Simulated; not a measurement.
# FB, ωPBEh: a self-consistent calculation at fixed positions

Program: an electronic-structure code (development build), plane waves with its own PAW datasets. The system is an isolated atom, molecule or cluster in a periodic box.

## Input

Lengths are in Å, energies in eV and positions fractional. Keys for the starting density, mixing and convergence are left out.

```yaml
crystal:
  lattice:
    - [10.84204, 0.0, 0.0]
    - [0.0, 10.84204, 0.0]
    - [0.0, 0.0, 10.84204]
  atoms:
    - { symbol: F, position: [0.5, 0.5, 0.422270053], spin: 2.0 }
    - { symbol: B, position: [0.5, 0.5, 0.577729947] }
kpoints:
  mp_grid: { grid: [1, 1, 1], shift: [0, 0, 0] }
magnetization:
  spin_polarized: true
scf:
  occupations: { method: fermi_dirac, width: 0.0111 }
hamiltonian:
  pseudopotentials: { kind: paw }
  xc: wpbeh
basis:
  ecutwfc: 420
```

## Result

- Free energy: -960.6497 eV per cell, -480.3249 eV per atom (its zero depends on the PAW datasets)
- Valence electrons: 10
- k-points at the start of the run: 1
- Spin: collinear, with every site's spin moment under 0.01 μB

Electrons near each atom are the smooth valence density's integral over a sphere (radii in Å: F 0.96, B 1.15). The spheres may overlap, only waves up to 11 Å⁻¹ are summed, and the values aren't ionic charges.

| Atom | Electrons |
|---|---|
| F 1 | 6.63 |
| B 2 | 2.04 |

Long-wave Fourier components of the smooth valence density, as its integral over the cell times exp(-iG·r), in electrons:

| h k l | d, Å | Re | Im |
|---|---|---|---|
| 0 0 1 | 10.842 | -8.43 | -2.09 |
| 0 1 0 | 10.842 | -9.65 | 0.00 |
| 1 0 0 | 10.842 | -9.65 | 0.00 |
| 0 1 1 | 7.667 | 8.14 | 2.09 |
| 0 1 -1 | 7.667 | 8.14 | -2.09 |
| 1 0 1 | 7.667 | 8.14 | 2.09 |
| 1 0 -1 | 7.667 | 8.14 | -2.09 |
| 1 1 0 | 7.667 | 9.31 | 0.00 |
| 1 -1 0 | 7.667 | 9.31 | 0.00 |
| 1 1 1 | 6.260 | -7.87 | -2.09 |
| 1 1 -1 | 6.260 | -7.87 | 2.09 |
| 1 -1 1 | 6.260 | -7.87 | -2.09 |
| 1 -1 -1 | 6.260 | -7.87 | 2.09 |
| 0 0 2 | 5.421 | 4.63 | 3.82 |

This state isn't known to be the ground state.
